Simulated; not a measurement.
# HfF6Rb2, r2SCAN: a self-consistent calculation at fixed positions

Program: an electronic-structure code (development build), plane waves with its own PAW datasets. The cell is disordered. It was generated, and needn't be a real material.

## Input

Lengths are in Å, energies in eV and positions fractional. Keys for the starting density, mixing and convergence are left out.

```yaml
crystal:
  lattice:
    - [5.278539, -0.601519, 1.074665]
    - [-1.366536, 6.083237, -0.5049]
    - [1.012081, 0.373774, 5.876164]
  atoms:
    - { symbol: Hf, position: [0.52368, 0.818517, 0.566494] }
    - { symbol: F, position: [0.048819, 0.222692, 0.856553] }
    - { symbol: F, position: [0.164564, 0.010152, 0.702489] }
    - { symbol: F, position: [0.957007, 0.169247, 0.484324] }
    - { symbol: F, position: [0.697167, 0.74096, 0.104608] }
    - { symbol: F, position: [0.800271, 0.91373, 0.843518] }
    - { symbol: F, position: [0.189424, 0.416287, 0.605683] }
    - { symbol: Rb, position: [0.048779, 0.587777, 0.258555] }
    - { symbol: Rb, position: [0.490367, 0.208239, 0.018492] }
kpoints:
  mp_grid: { grid: [4, 3, 3], shift: [0.5, 0.0, 0.5] }
magnetization:
  spin_polarized: false
scf:
  occupations: { method: fermi_dirac }
  lower_state_search: "off"
hamiltonian:
  pseudopotentials: { kind: paw }
  xc: r2scan
basis:
  ecutwfc: 500
```

## Result

- Free energy: -27139.5988 eV per cell, -3015.5110 eV per atom (its zero depends on the PAW datasets)
- Energy extrapolated to zero smearing: -27139.5704 eV per cell
- Valence electrons: 86
- k-points at the start of the run: 18
- Spin: not polarised

Electrons near each atom are the smooth valence density's integral over a sphere (radii in Å: Hf 1.40, F 0.96, Rb 1.40). The spheres may overlap, only waves up to 11 Å⁻¹ are summed, and the values aren't ionic charges.

| Atom | Electrons |
|---|---|
| Hf 1 | 23.35 |
| F 2 | 6.69 |
| F 3 | 6.62 |
| F 4 | 6.65 |
| F 5 | 6.65 |
| F 6 | 6.66 |
| F 7 | 6.63 |
| Rb 8 | 7.47 |
| Rb 9 | 7.46 |

Long-wave Fourier components of the smooth valence density, as its integral over the cell times exp(-iG·r), in electrons:

| h k l | d, Å | Re | Im |
|---|---|---|---|
| 0 1 0 | 5.875 | 15.9 | 11.2 |
| 0 0 1 | 5.575 | -14.7 | 17.8 |
| 1 0 0 | 4.770 | -3.35 | 1.39 |
| 1 -1 0 | 4.532 | 7.03 | 31.6 |
| 1 0 1 | 4.500 | 12.9 | 6.61 |
| 0 1 1 | 4.197 | -0.72 | 4.30 |
| 1 -1 1 | 4.134 | -4.55 | -16.2 |
| 0 1 -1 | 3.906 | -5.75 | -26.7 |
| 1 1 0 | 3.208 | -19.5 | -15.1 |
| 1 1 1 | 3.191 | 11.5 | 18.1 |
| 1 0 -1 | 3.118 | 0.75 | 8.34 |
| 1 -1 -1 | 3.112 | 22.0 | -29.5 |
| 1 -2 0 | 2.996 | 17.7 | 6.24 |
| 0 2 0 | 2.937 | -15.6 | 8.88 |

This state isn't known to be the ground state.
